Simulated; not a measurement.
# S2Cu2Dy2O2, r2SCAN: a self-consistent calculation at fixed positions

Program: an electronic-structure code (development build), plane waves with its own PAW datasets. The cell is a known structure type with other elements put in, then strained and with its atoms displaced. It was generated, and needn't be a real material.

## Input

Lengths are in Å, energies in eV and positions fractional. Keys for the starting density, mixing and convergence are left out.

```yaml
crystal:
  lattice:
    - [3.90679, 0.012254, 0.000814]
    - [0.012254, 3.919412, 0.006261]
    - [0.001732, 0.013323, 8.335693]
  atoms:
    - { symbol: S, position: [0.217664, 0.292847, 0.685524] }
    - { symbol: S, position: [0.777934, 0.739462, 0.323642] }
    - { symbol: Cu, position: [0.26514, 0.755599, 0.461977] }
    - { symbol: Cu, position: [0.715062, 0.234299, 0.501999] }
    - { symbol: Dy, position: [0.214701, 0.21473, 0.132661] }
    - { symbol: Dy, position: [0.710652, 0.724727, 0.85152] }
    - { symbol: O, position: [0.211974, 0.818138, 0.994142] }
    - { symbol: O, position: [0.802317, 0.277866, 0.001727] }
kpoints:
  mp_grid: { grid: [5, 5, 2], shift: [0.0, 0.5, 0.0] }
magnetization:
  spin_polarized: false
scf:
  occupations: { method: fermi_dirac, width: 0.0403 }
  lower_state_search: standard
hamiltonian:
  pseudopotentials: { kind: paw }
  xc: r2scan
basis:
  ecutwfc: 500
```

## Result

- Free energy: -37448.0117 eV per cell, -4681.0015 eV per atom (its zero depends on the PAW datasets)
- Energy extrapolated to zero smearing: -37447.9320 eV per cell
- Valence electrons: 102
- k-points at the start of the run: 26
- Spin: not polarised

Electrons near each atom are the smooth valence density's integral over a sphere (radii in Å: S 1.32, Cu 1.40, Dy 1.40, O 0.95). The spheres may overlap, only waves up to 11 Å⁻¹ are summed, and the values aren't ionic charges.

| Atom | Electrons |
|---|---|
| S 1 | 5.37 |
| S 2 | 5.50 |
| Cu 3 | 18.65 |
| Cu 4 | 18.49 |
| Dy 5 | 18.32 |
| Dy 6 | 17.84 |
| O 7 | 5.81 |
| O 8 | 5.80 |

Long-wave Fourier components of the smooth valence density, as its integral over the cell times exp(-iG·r), in electrons:

| h k l | d, Å | Re | Im |
|---|---|---|---|
| 0 0 1 | 8.336 | -5.39 | -2.63 |
| 0 0 2 | 4.168 | 30.5 | 7.09 |
| 0 1 0 | 3.919 | 3.07 | -0.05 |
| 1 0 0 | 3.907 | -1.06 | -0.55 |
| 0 1 1 | 3.551 | -11.2 | -5.88 |
| 0 1 -1 | 3.542 | 11.9 | 3.57 |
| 1 0 1 | 3.538 | -11.4 | -6.11 |
| 1 0 -1 | 3.537 | 25.7 | 3.08 |
| 0 1 2 | 2.860 | -30.5 | -7.87 |
| 1 0 2 | 2.851 | -21.2 | -6.86 |
| 0 1 -2 | 2.851 | 37.9 | -0.29 |
| 1 0 -2 | 2.850 | 17.5 | 5.17 |
| 0 0 3 | 2.779 | -32.5 | -11.9 |
| 1 1 0 | 2.776 | 9.15 | -9.72 |

This state isn't known to be the ground state.
